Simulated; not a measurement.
# Fe4Sn2Ti2, r2SCAN: a self-consistent calculation at fixed positions

Program: an electronic-structure code (development build), plane waves with its own PAW datasets. The cell is strained, with displaced atoms. It was generated, and needn't be a real material.

## Input

Lengths are in Å, energies in eV and positions fractional. Keys for the starting density, mixing and convergence are left out.

```yaml
crystal:
  lattice:
    - [-3.064839, 0.005351, 3.099219]
    - [3.123193, 0.02051, 3.157573]
    - [0.015159, 5.967827, 0.025861]
  atoms:
    - { symbol: Fe, position: [0.989967, 0.487048, 0.264707] }
    - { symbol: Fe, position: [0.505927, 0.000959, 0.752548] }
    - { symbol: Fe, position: [0.995808, 0.50286, 0.751419] }
    - { symbol: Fe, position: [0.507325, 0.01528, 0.256623] }
    - { symbol: Sn, position: [0.999937, 0.998026, 0.004768] }
    - { symbol: Sn, position: [0.502407, 0.507071, 0.495163] }
    - { symbol: Ti, position: [0.994474, 0.00147, 0.480245] }
    - { symbol: Ti, position: [0.507376, 0.525163, 0.998701] }
kpoints:
  mp_grid: { grid: [4, 4, 3], shift: [0.0, 0.0, 0.0] }
magnetization:
  spin_polarized: false
scf:
  occupations: { method: fermi_dirac }
  lower_state_search: "off"
hamiltonian:
  pseudopotentials: { kind: paw }
  xc: r2scan
basis:
  ecutwfc: 500
```

## Result

- Free energy: -35029.4429 eV per cell, -4378.6804 eV per atom (its zero depends on the PAW datasets)
- Energy extrapolated to zero smearing: -35029.4207 eV per cell
- Valence electrons: 116
- k-points at the start of the run: 26
- Spin: not polarised

Electrons near each atom are the smooth valence density's integral over a sphere (radii in Å: Fe 1.40, Sn 1.40, Ti 1.40). The spheres may overlap, only waves up to 11 Å⁻¹ are summed, and the values aren't ionic charges.

| Atom | Electrons |
|---|---|
| Fe 1 | 15.94 |
| Fe 2 | 15.81 |
| Fe 3 | 15.81 |
| Fe 4 | 15.93 |
| Sn 5 | 12.57 |
| Sn 6 | 12.61 |
| Ti 7 | 11.05 |
| Ti 8 | 10.98 |

Long-wave Fourier components of the smooth valence density, as the integral over the cell of the density times exp(-iG·r), in electrons:

| h k l | d, Å | Re | Im |
|---|---|---|---|
| 0 0 1 | 5.968 | -1.52 | -1.83 |
| 0 1 0 | 4.441 | 0.12 | -0.28 |
| 1 0 0 | 4.358 | 0.01 | 3.28 |
| 0 1 1 | 3.579 | 0.67 | 0.11 |
| 0 1 -1 | 3.547 | 5.45 | 2.35 |
| 1 0 1 | 3.524 | 2.11 | -1.16 |
| 1 0 -1 | 3.516 | 0.89 | 0.91 |
| 1 1 0 | 3.128 | -15.1 | -1.37 |
| 1 -1 0 | 3.094 | -15.2 | 0.80 |
| 0 0 2 | 2.984 | -15.1 | 5.60 |
| 1 1 1 | 2.780 | 0.72 | -2.44 |
| 1 1 -1 | 2.761 | 1.48 | 0.58 |
| 1 -1 -1 | 2.752 | 1.37 | 1.41 |
| 1 -1 1 | 2.741 | 1.04 | -1.13 |

This state isn't known to be the ground state. Spin polarisation was switched off, and a magnetic state may lie much lower.
